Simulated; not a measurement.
# Cd8Br4N4, a composed functional: a self-consistent calculation at fixed positions

Program: an electronic-structure code (development build), plane waves with its own PAW datasets. The cell is a known structure type with other elements put in, then strained and with its atoms displaced. It was generated, and needn't be a real material.

## Input

Lengths are in Å, energies in eV and positions fractional. Keys for the starting density, mixing and convergence are left out.

```yaml
crystal:
  lattice:
    - [6.590627, 0.013045, -0.020551]
    - [-3.284016, 5.618219, 0.104582]
    - [-0.034797, 0.184387, 10.959914]
  atoms:
    - { symbol: Cd, position: [0.331858, 0.648366, 0.242698] }
    - { symbol: Cd, position: [0.675325, 0.329827, 0.746933] }
    - { symbol: Cd, position: [0.499342, 0.002168, 0.000321] }
    - { symbol: Cd, position: [0.5098, 0.501917, 0.494385] }
    - { symbol: Cd, position: [0.013606, 0.514226, 0.99482] }
    - { symbol: Cd, position: [0.493974, 0.006799, 0.504504] }
    - { symbol: Cd, position: [0.481093, 0.486275, 0.002304] }
    - { symbol: Cd, position: [0.000786, 0.499654, 0.505066] }
    - { symbol: Br, position: [0.99626, 0.998209, 0.000542] }
    - { symbol: Br, position: [0.99936, 0.994942, 0.501236] }
    - { symbol: "N", position: [0.341459, 0.670265, 0.063098] }
    - { symbol: "N", position: [0.67744, 0.3302, 0.56251] }
    - { symbol: "N", position: [0.332187, 0.659063, 0.440441] }
    - { symbol: "N", position: [0.669156, 0.340749, 0.934338] }
    - { symbol: Br, position: [0.341754, 0.663611, 0.752758] }
    - { symbol: Br, position: [0.655138, 0.33872, 0.253536] }
kpoints:
  mp_grid: { grid: [3, 3, 2], shift: [0.5, 0.5, 0.5] }
magnetization:
  spin_polarized: false
scf:
  occupations: { method: fermi_dirac }
  lower_state_search: "off"
hamiltonian:
  pseudopotentials: { kind: paw }
  xc: { exchange: slater, correlation: pbe }
basis:
  ecutwfc: 420
```

## Result

- Free energy: -76592.4595 eV per cell, -4787.0287 eV per atom (its zero depends on the PAW datasets)
- Energy extrapolated to zero smearing: -76592.4595 eV per cell
- Valence electrons: 208
- k-points at the start of the run: 9
- Spin: not polarised

Electrons near each atom are the smooth valence density's integral over a sphere (radii in Å: Cd 1.40, Br 1.40, N 1.02). The spheres may overlap, only waves up to 11 Å⁻¹ are summed, and the values aren't ionic charges.

| Atom | Electrons |
|---|---|
| Cd 1 | 18.91 |
| Cd 2 | 18.93 |
| Cd 3 | 19.06 |
| Cd 4 | 19.01 |
| Cd 5 | 18.93 |
| Cd 6 | 18.99 |
| Cd 7 | 19.01 |
| Cd 8 | 19.10 |
| Br 9 | 5.96 |
| Br 10 | 5.96 |
| N 11 | 5.01 |
| N 12 | 5.00 |
| N 13 | 4.85 |
| N 14 | 4.86 |
| Br 15 | 5.95 |
| Br 16 | 5.95 |

Long-wave Fourier components of the smooth valence density, as its integral over the cell times exp(-iG·r), in electrons:

| h k l | d, Å | Re | Im |
|---|---|---|---|
| 0 0 1 | 10.955 | 0.40 | 0.99 |
| 1 0 0 | 5.696 | -55.4 | -2.56 |
| 1 -1 0 | 5.676 | -54.5 | -0.29 |
| 0 1 0 | 5.622 | -57.6 | -1.75 |
| 0 0 2 | 5.478 | 82.2 | -2.25 |
| 1 -1 -1 | 5.086 | -25.8 | 8.83 |
| 1 0 1 | 5.078 | -27.7 | -2.47 |
| 0 1 1 | 5.072 | 25.4 | 3.79 |
| 1 0 -1 | 5.030 | 26.5 | -7.22 |
| 1 -1 1 | 4.994 | 26.2 | -2.10 |
| 0 1 -1 | 4.935 | -25.5 | -0.50 |
| 0 1 2 | 3.991 | -6.59 | -0.25 |
| 1 -1 -2 | 3.986 | -11.0 | -5.27 |
| 1 0 2 | 3.971 | -9.79 | -2.13 |

This state isn't known to be the ground state.
